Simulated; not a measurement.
# Cd4Re6Br2, r2SCAN: a self-consistent calculation at fixed positions

Program: an electronic-structure code (development build), plane waves with its own PAW datasets. The cell is a known structure type with other elements put in, at an estimated volume. It was generated, and needn't be a real material.

## Input

Lengths are in Å, energies in eV and positions fractional. Keys for the starting density, mixing and convergence are left out.

```yaml
crystal:
  lattice:
    - [3.989936, 4.53021, 0.0]
    - [3.989936, -4.53021, 0.0]
    - [1.5072, 0.0, -7.542809]
  atoms:
    - { symbol: Cd, position: [0.153, 0.847, 0.0] }
    - { symbol: Cd, position: [0.847, 0.153, 0.5] }
    - { symbol: Cd, position: [0.644, 0.36, 0.914] }
    - { symbol: Cd, position: [0.36, 0.644, 0.414] }
    - { symbol: Re, position: [0.168, 0.074, 0.683] }
    - { symbol: Re, position: [0.074, 0.168, 0.183] }
    - { symbol: Re, position: [0.032, 0.452, 0.961] }
    - { symbol: Re, position: [0.452, 0.032, 0.461] }
    - { symbol: Re, position: [0.417, 0.323, 0.243] }
    - { symbol: Re, position: [0.323, 0.417, 0.743] }
    - { symbol: Br, position: [0.623, 0.883, 0.96] }
    - { symbol: Br, position: [0.883, 0.623, 0.46] }
kpoints:
  mp_grid: { grid: [3, 3, 3], shift: [0.5, 0.5, 0.0] }
magnetization:
  spin_polarized: false
scf:
  occupations: { method: gaussian, width: 0.017 }
  lower_state_search: "off"
hamiltonian:
  pseudopotentials: { kind: paw }
  xc: r2scan
basis:
  ecutwfc: 500
```

## Result

- Free energy: -103926.4186 eV per cell, -8660.5349 eV per atom (its zero depends on the PAW datasets)
- Energy extrapolated to zero smearing: -103926.4182 eV per cell
- Valence electrons: 184
- k-points at the start of the run: 10
- Spin: not polarised

Electrons near each atom are the smooth valence density's integral over a sphere (radii in Å: Cd 1.40, Re 1.40, Br 1.40). The spheres may overlap, only waves up to 11 Å⁻¹ are summed, and the values aren't ionic charges.

| Atom | Electrons |
|---|---|
| Cd 1 | 19.08 |
| Cd 2 | 19.08 |
| Cd 3 | 19.13 |
| Cd 4 | 19.13 |
| Re 5 | 14.00 |
| Re 6 | 14.00 |
| Re 7 | 14.13 |
| Re 8 | 14.13 |
| Re 9 | 14.02 |
| Re 10 | 14.02 |
| Br 11 | 6.07 |
| Br 12 | 6.07 |

Long-wave Fourier components of the smooth valence density, as its integral over the cell times exp(-iG·r), in electrons:

| h k l | d, Å | Re | Im |
|---|---|---|---|
| 0 1 0 | 5.922 | -0.53 | -32.9 |
| 1 0 0 | 5.922 | -0.53 | -32.9 |
| 0 1 1 | 5.035 | -12.4 | -2.89 |
| 1 0 1 | 5.035 | 12.4 | 2.89 |
| 1 -1 0 | 4.530 | -1.30 | 0.00 |
| 0 1 -1 | 4.355 | -20.8 | 6.01 |
| 1 0 -1 | 4.355 | 20.8 | -6.01 |
| 1 1 0 | 3.913 | 32.4 | -2.58 |
| 1 -1 1 | 3.884 | 10.1 | -33.1 |
| 1 -1 -1 | 3.884 | -10.1 | -33.1 |
| 0 0 2 | 3.771 | 36.5 | 23.6 |
| 0 1 2 | 3.419 | 1.30 | -3.22 |
| 1 0 2 | 3.419 | 1.30 | -3.22 |
| 1 1 2 | 3.028 | 11.3 | 5.90 |

This state isn't known to be the ground state.
